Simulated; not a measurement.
# Os4S8, r2SCAN: a self-consistent calculation at fixed positions

Program: an electronic-structure code (development build), plane waves with its own PAW datasets. The cell is a known structure type with other elements put in, at an estimated volume. It was generated, and needn't be a real material.

## Input

Lengths are in Å, energies in eV and positions fractional. Keys for the starting density, mixing and convergence are left out.

```yaml
crystal:
  lattice:
    - [5.66354, 0.0, 0.0]
    - [0.0, 5.66354, 0.0]
    - [0.0, 0.0, 5.66354]
  atoms:
    - { symbol: Os, position: [0.0, 0.0, 0.0] }
    - { symbol: Os, position: [0.5, 0.0, 0.5] }
    - { symbol: Os, position: [0.5, 0.5, 0.0] }
    - { symbol: Os, position: [0.0, 0.5, 0.5] }
    - { symbol: S, position: [0.382, 0.382, 0.382] }
    - { symbol: S, position: [0.118, 0.618, 0.882] }
    - { symbol: S, position: [0.882, 0.118, 0.618] }
    - { symbol: S, position: [0.618, 0.882, 0.118] }
    - { symbol: S, position: [0.618, 0.618, 0.618] }
    - { symbol: S, position: [0.882, 0.382, 0.118] }
    - { symbol: S, position: [0.118, 0.882, 0.382] }
    - { symbol: S, position: [0.382, 0.118, 0.882] }
kpoints:
  mp_grid: { grid: [3, 3, 3], shift: [0.5, 0.5, 0.5] }
magnetization:
  spin_polarized: false
scf:
  occupations: { method: fermi_dirac, width: 0.0294 }
  lower_state_search: "off"
hamiltonian:
  pseudopotentials: { kind: paw }
  xc: r2scan
basis:
  ecutwfc: 500
```

## Result

- Free energy: -52842.9672 eV per cell, -4403.5806 eV per atom (its zero depends on the PAW datasets)
- Energy extrapolated to zero smearing: -52842.9672 eV per cell
- Valence electrons: 112
- k-points at the start of the run: 4
- Spin: not polarised

Electrons near each atom are the smooth valence density's integral over a sphere (radii in Å: Os 1.40, S 1.32). The spheres may overlap, only waves up to 11 Å⁻¹ are summed, and the values aren't ionic charges.

| Atom | Electrons |
|---|---|
| Os 1 | 15.25 |
| Os 2 | 15.25 |
| Os 3 | 15.25 |
| Os 4 | 15.25 |
| S 5 | 5.66 |
| S 6 | 5.66 |
| S 7 | 5.66 |
| S 8 | 5.66 |
| S 9 | 5.66 |
| S 10 | 5.66 |
| S 11 | 5.66 |
| S 12 | 5.66 |

Long-wave Fourier components of the smooth valence density, as its integral over the cell times exp(-iG·r), in electrons:

| h k l | d, Å | Re | Im |
|---|---|---|---|
| 1 1 1 | 3.270 | 30.3 | 0.00 |
| 1 1 -1 | 3.270 | 30.3 | 0.00 |
| 1 -1 1 | 3.270 | 30.3 | 0.00 |
| 1 -1 -1 | 3.270 | 30.3 | 0.00 |
| 0 0 2 | 2.832 | 35.9 | 0.00 |
| 0 2 0 | 2.832 | 35.9 | 0.00 |
| 2 0 0 | 2.832 | 35.9 | 0.00 |
| 0 2 1 | 2.533 | 9.57 | 0.00 |
| 0 2 -1 | 2.533 | -9.57 | 0.00 |
| 1 0 2 | 2.533 | 9.57 | 0.00 |
| 1 0 -2 | 2.533 | -9.57 | 0.00 |
| 2 1 0 | 2.533 | 9.57 | 0.00 |
| 2 -1 0 | 2.533 | -9.57 | 0.00 |
| 1 1 2 | 2.312 | -5.64 | 0.00 |

This state isn't known to be the ground state.
